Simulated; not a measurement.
# Sc2Ge2O7, r2SCAN: a self-consistent calculation at fixed positions

Program: an electronic-structure code (development build), plane waves with its own PAW datasets. The cell is a known structure type with other elements put in, then strained and with its atoms displaced. It was generated, and needn't be a real material.

## Input

Lengths are in Å, energies in eV and positions fractional. Keys for the starting density, mixing and convergence are left out.

```yaml
crystal:
  lattice:
    - [3.363661, 4.344634, 0.112795]
    - [3.355157, -4.338126, 0.042091]
    - [0.86692, -0.035938, -4.536161]
  atoms:
    - { symbol: Sc, position: [0.304038, 0.706152, 0.000322] }
    - { symbol: Sc, position: [0.701862, 0.313847, 0.994859] }
    - { symbol: Ge, position: [0.205767, 0.216605, 0.581609] }
    - { symbol: Ge, position: [0.772327, 0.772728, 0.410712] }
    - { symbol: O, position: [0.000893, 0.999132, 0.505624] }
    - { symbol: O, position: [0.380893, 0.374527, 0.286777] }
    - { symbol: O, position: [0.612665, 0.61876, 0.705805] }
    - { symbol: O, position: [0.389213, 0.087385, 0.788008] }
    - { symbol: O, position: [0.90899, 0.621552, 0.219068] }
    - { symbol: O, position: [0.620595, 0.921007, 0.214173] }
    - { symbol: O, position: [0.076981, 0.380775, 0.787244] }
kpoints:
  mp_grid: { grid: [4, 4, 4], shift: [0.5, 0.5, 0.0] }
magnetization:
  spin_polarized: false
scf:
  occupations: { method: fermi_dirac }
  lower_state_search: "off"
hamiltonian:
  pseudopotentials: { kind: paw }
  xc: r2scan
basis:
  ecutwfc: 500
```

## Result

- Free energy: -16874.4512 eV per cell, -1534.0410 eV per atom (its zero depends on the PAW datasets)
- Energy extrapolated to zero smearing: -16874.4512 eV per cell
- Valence electrons: 92
- k-points at the start of the run: 32
- Spin: not polarised

Electrons near each atom are the smooth valence density's integral over a sphere (radii in Å: Sc 1.40, Ge 1.40, O 0.95). The spheres may overlap, only waves up to 11 Å⁻¹ are summed, and the values aren't ionic charges.

| Atom | Electrons |
|---|---|
| Sc 1 | 9.45 |
| Sc 2 | 9.55 |
| Ge 3 | 17.34 |
| Ge 4 | 17.59 |
| O 5 | 6.23 |
| O 6 | 5.94 |
| O 7 | 5.98 |
| O 8 | 5.89 |
| O 9 | 6.02 |
| O 10 | 5.99 |
| O 11 | 5.94 |

Long-wave Fourier components of the smooth valence density, as its integral over the cell times exp(-iG·r), in electrons:

| h k l | d, Å | Re | Im |
|---|---|---|---|
| 1 0 0 | 5.281 | -2.08 | 0.93 |
| 0 1 0 | 5.256 | -2.48 | 0.13 |
| 0 0 1 | 4.554 | -6.59 | -0.16 |
| 1 -1 0 | 4.341 | 19.6 | 0.01 |
| 0 1 1 | 3.710 | 4.95 | 0.19 |
| 1 0 1 | 3.677 | 3.87 | 0.64 |
| 1 1 0 | 3.314 | -18.6 | -2.75 |
| 1 0 -1 | 3.258 | -25.0 | -0.63 |
| 0 1 -1 | 3.225 | -24.6 | -0.04 |
| 1 -1 -1 | 3.168 | -34.7 | 0.03 |
| 1 -1 1 | 3.117 | -35.6 | -1.83 |
| 1 1 1 | 2.919 | 34.3 | 2.28 |
| 2 -1 0 | 2.657 | 10.0 | 0.77 |
| 1 -2 0 | 2.648 | 8.20 | 0.89 |

This state isn't known to be the ground state.
